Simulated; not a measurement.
# KDyTe2, PBE: a self-consistent calculation at fixed positions

Program: an electronic-structure code (development build), plane waves with its own PAW datasets. The cell is a known structure type with other elements put in, then strained and with its atoms displaced. It was generated, and needn't be a real material.

## Input

Lengths are in Å, energies in eV and positions fractional. Keys for the starting density, mixing and convergence are left out.

```yaml
crystal:
  lattice:
    - [2.135114, 3.635696, 0.079984]
    - [-2.14757, 3.642888, 0.053657]
    - [-2.094968, 1.358686, 8.745765]
  atoms:
    - { symbol: K, position: [0.535609, 0.951989, 0.496632] }
    - { symbol: Dy, position: [0.013651, 0.991742, 0.004002] }
    - { symbol: Te, position: [0.306973, 0.417491, 0.804932] }
    - { symbol: Te, position: [0.749806, 0.524638, 0.201174] }
kpoints:
  mp_grid: { grid: [5, 5, 2], shift: [0.5, 0.5, 0.5] }
magnetization:
  spin_polarized: false
scf:
  occupations: { method: fermi_dirac }
  lower_state_search: "off"
hamiltonian:
  pseudopotentials: { kind: paw }
  xc: pbe
basis:
  ecutwfc: 420
```

## Result

- Free energy: -26104.4244 eV per cell, -6526.1061 eV per atom (its zero depends on the PAW datasets)
- Energy extrapolated to zero smearing: -26104.0371 eV per cell
- Valence electrons: 61
- k-points at the start of the run: 25
- Spin: not polarised

Electrons near each atom are the smooth valence density's integral over a sphere (radii in Å: K 1.40, Dy 1.40, Te 1.40). The spheres may overlap, only waves up to 11 Å⁻¹ are summed, and the values aren't ionic charges.

| Atom | Electrons |
|---|---|
| K 1 | 7.83 |
| Dy 2 | 17.93 |
| Te 3 | 14.23 |
| Te 4 | 14.24 |

Long-wave Fourier components of the smooth valence density, as its integral over the cell times exp(-iG·r), in electrons:

| h k l | d, Å | Re | Im |
|---|---|---|---|
| 0 0 1 | 8.732 | 20.1 | -0.82 |
| 0 0 2 | 4.366 | 2.48 | 0.24 |
| 0 1 1 | 3.664 | 8.94 | -1.46 |
| 1 0 0 | 3.663 | 4.61 | 0.80 |
| 1 1 0 | 3.586 | 4.92 | -0.95 |
| 0 1 0 | 3.551 | -0.47 | -1.24 |
| 1 1 1 | 3.537 | -1.48 | 0.08 |
| 1 0 -1 | 3.522 | -1.41 | 1.13 |
| 1 0 1 | 3.250 | 35.9 | -6.03 |
| 0 1 2 | 3.229 | 37.2 | 4.56 |
| 1 1 -1 | 3.134 | 35.5 | 0.58 |
| 1 1 2 | 3.038 | -1.38 | -1.37 |
| 0 1 -1 | 3.010 | -3.60 | -2.76 |
| 1 0 -2 | 2.975 | -0.69 | 2.06 |

This state isn't known to be the ground state.
